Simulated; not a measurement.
# F3KMn, PBE with spin-orbit coupling: a self-consistent calculation at fixed positions

Program: an electronic-structure code (development build), plane waves with its own PAW datasets. The cell is strained, with displaced atoms. It was generated, and needn't be a real material.

## Input

Lengths are in Å, energies in eV and positions fractional. Keys for the starting density, mixing and convergence are left out.

```yaml
crystal:
  lattice:
    - [4.287144, 0.008867, 0.013872]
    - [0.008867, 4.261951, -0.005218]
    - [0.013872, -0.005218, 4.329417]
  atoms:
    - { symbol: F, position: [0.49683, 0.976332, 0.012257] }
    - { symbol: F, position: [0.002642, 0.503926, 0.989195] }
    - { symbol: F, position: [0.017554, 0.012396, 0.483992] }
    - { symbol: K, position: [0.498112, 0.496373, 0.509358] }
    - { symbol: Mn, position: [0.982436, 0.002356, 0.983344], spin: 4.5, spin_axis: [0.99999, 0.00207, 0.00324] }
kpoints:
  mp_grid: { grid: [4, 4, 4], shift: [0.5, 0.5, 0.5] }
magnetization:
  noncollinear: true
  spin_orbit: true
scf:
  occupations: { method: fermi_dirac }
hamiltonian:
  pseudopotentials: { kind: paw_fr }
  xc: pbe
basis:
  ecutwfc: 420
```

## Result

- Free energy: -7866.2914 eV per cell, -1573.2583 eV per atom (its zero depends on the PAW datasets)
- Energy extrapolated to zero smearing: -7866.2914 eV per cell
- Valence electrons: 45
- k-points at the start of the run: 64
- Spin: spinor wavefunctions
- Total spin moment of the cell: about (5.0, 0.0, 0.0) μB

Electrons near each atom are the smooth valence density's integral over a sphere (radii in Å: F 0.96, K 1.40, Mn 1.40). The spheres may overlap, only waves up to 11 Å⁻¹ are summed, and the values aren't ionic charges. The spin moments are the program's own, under a smooth weight round each atom that overlaps its neighbours', so an atom can show some of a neighbour's spin and they needn't add up to the total.

| Atom | Electrons | Spin moment (x, y, z), μB |
|---|---|---|
| F 1 | 6.70 | 0.28, 0.00, 0.00 |
| F 2 | 6.70 | 0.29, 0.00, 0.00 |
| F 3 | 6.70 | 0.26, 0.00, 0.00 |
| K 4 | 7.80 | 0.00, 0.00, 0.00 |
| Mn 5 | 14.02 | 4.30, 0.01, 0.01 |

Long-wave Fourier components of the smooth valence density, as its integral over the cell times exp(-iG·r), in electrons:

| h k l | d, Å | Re | Im |
|---|---|---|---|
| 0 0 1 | 4.329 | 11.9 | 0.95 |
| 1 0 0 | 4.287 | 11.8 | 0.32 |
| 0 1 0 | 4.262 | 11.8 | 0.28 |
| 1 0 1 | 3.056 | 9.71 | 2.66 |
| 0 1 -1 | 3.041 | 9.80 | 1.93 |
| 1 0 -1 | 3.037 | 10.0 | 0.58 |
| 0 1 1 | 3.034 | 9.85 | 0.78 |
| 1 1 0 | 3.029 | 9.83 | -0.58 |
| 1 -1 0 | 3.016 | 9.83 | 1.74 |
| 1 1 1 | 2.485 | -9.77 | 1.78 |
| 1 -1 1 | 2.482 | -9.71 | 2.68 |
| 1 1 -1 | 2.478 | -9.21 | 0.27 |
| 1 -1 -1 | 2.468 | -9.49 | 1.18 |
| 0 0 2 | 2.165 | 24.2 | 2.12 |

This state isn't known to be the ground state.
